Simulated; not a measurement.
# Sb4S6, PBE: a self-consistent calculation at fixed positions

Program: an electronic-structure code (development build), plane waves with its own PAW datasets. The cell is a known structure type with other elements put in, then strained and with its atoms displaced. It was generated, and needn't be a real material.

## Input

Lengths are in Å, energies in eV and positions fractional. Keys for the starting density, mixing and convergence are left out.

```yaml
crystal:
  lattice:
    - [0.112259, 3.777259, -0.090887]
    - [6.856033, -1.687436, -0.177335]
    - [1.14807, 0.25041, -9.43609]
  atoms:
    - { symbol: Sb, position: [0.20375, 0.411306, 0.852733] }
    - { symbol: Sb, position: [0.797918, 0.588485, 0.144169] }
    - { symbol: Sb, position: [0.6191, 0.233754, 0.551679] }
    - { symbol: Sb, position: [0.379911, 0.775392, 0.444258] }
    - { symbol: S, position: [0.042257, 0.063656, 0.720916] }
    - { symbol: S, position: [0.96496, 0.939656, 0.281857] }
    - { symbol: S, position: [0.792198, 0.56156, 0.662428] }
    - { symbol: S, position: [0.205132, 0.435285, 0.336421] }
    - { symbol: S, position: [0.365287, 0.747576, 0.95934] }
    - { symbol: S, position: [0.616075, 0.251119, 0.033831] }
kpoints:
  mp_grid: { grid: [5, 3, 2], shift: [0.5, 0.5, 0.5] }
magnetization:
  spin_polarized: false
scf:
  occupations: { method: fermi_dirac, width: 0.0852 }
  lower_state_search: "off"
hamiltonian:
  pseudopotentials: { kind: paw }
  xc: pbe
basis:
  ecutwfc: 420
```

## Result

- Free energy: -31351.8399 eV per cell, -3135.1840 eV per atom (its zero depends on the PAW datasets)
- Energy extrapolated to zero smearing: -31351.8345 eV per cell
- Valence electrons: 96
- k-points at the start of the run: 15
- Spin: not polarised

Electrons near each atom are the smooth valence density's integral over a sphere (radii in Å: Sb 1.40, S 1.32). The spheres may overlap, only waves up to 11 Å⁻¹ are summed, and the values aren't ionic charges.

| Atom | Electrons |
|---|---|
| Sb 1 | 12.94 |
| Sb 2 | 12.92 |
| Sb 3 | 12.90 |
| Sb 4 | 12.91 |
| S 5 | 5.19 |
| S 6 | 5.21 |
| S 7 | 5.28 |
| S 8 | 5.26 |
| S 9 | 5.21 |
| S 10 | 5.20 |

Long-wave Fourier components of the smooth valence density, as its integral over the cell times exp(-iG·r), in electrons:

| h k l | d, Å | Re | Im |
|---|---|---|---|
| 0 0 1 | 9.387 | -6.36 | 0.07 |
| 0 1 0 | 6.828 | -18.9 | -0.31 |
| 0 1 1 | 5.965 | 3.69 | -0.18 |
| 0 1 -1 | 5.164 | -28.9 | 0.67 |
| 0 0 2 | 4.693 | 7.89 | 0.77 |
| 0 1 2 | 4.172 | -0.75 | 0.51 |
| 1 0 0 | 3.683 | -5.18 | -0.50 |
| 0 1 -2 | 3.622 | 7.32 | -0.80 |
| 1 -1 0 | 3.586 | -7.46 | -0.85 |
| 1 0 1 | 3.532 | 18.3 | -0.13 |
| 0 2 0 | 3.414 | -7.52 | 1.02 |
| 0 2 1 | 3.376 | 9.52 | -1.18 |
| 1 -1 1 | 3.354 | 3.80 | 0.40 |
| 1 -1 -1 | 3.346 | 18.5 | -0.15 |

This state isn't known to be the ground state.
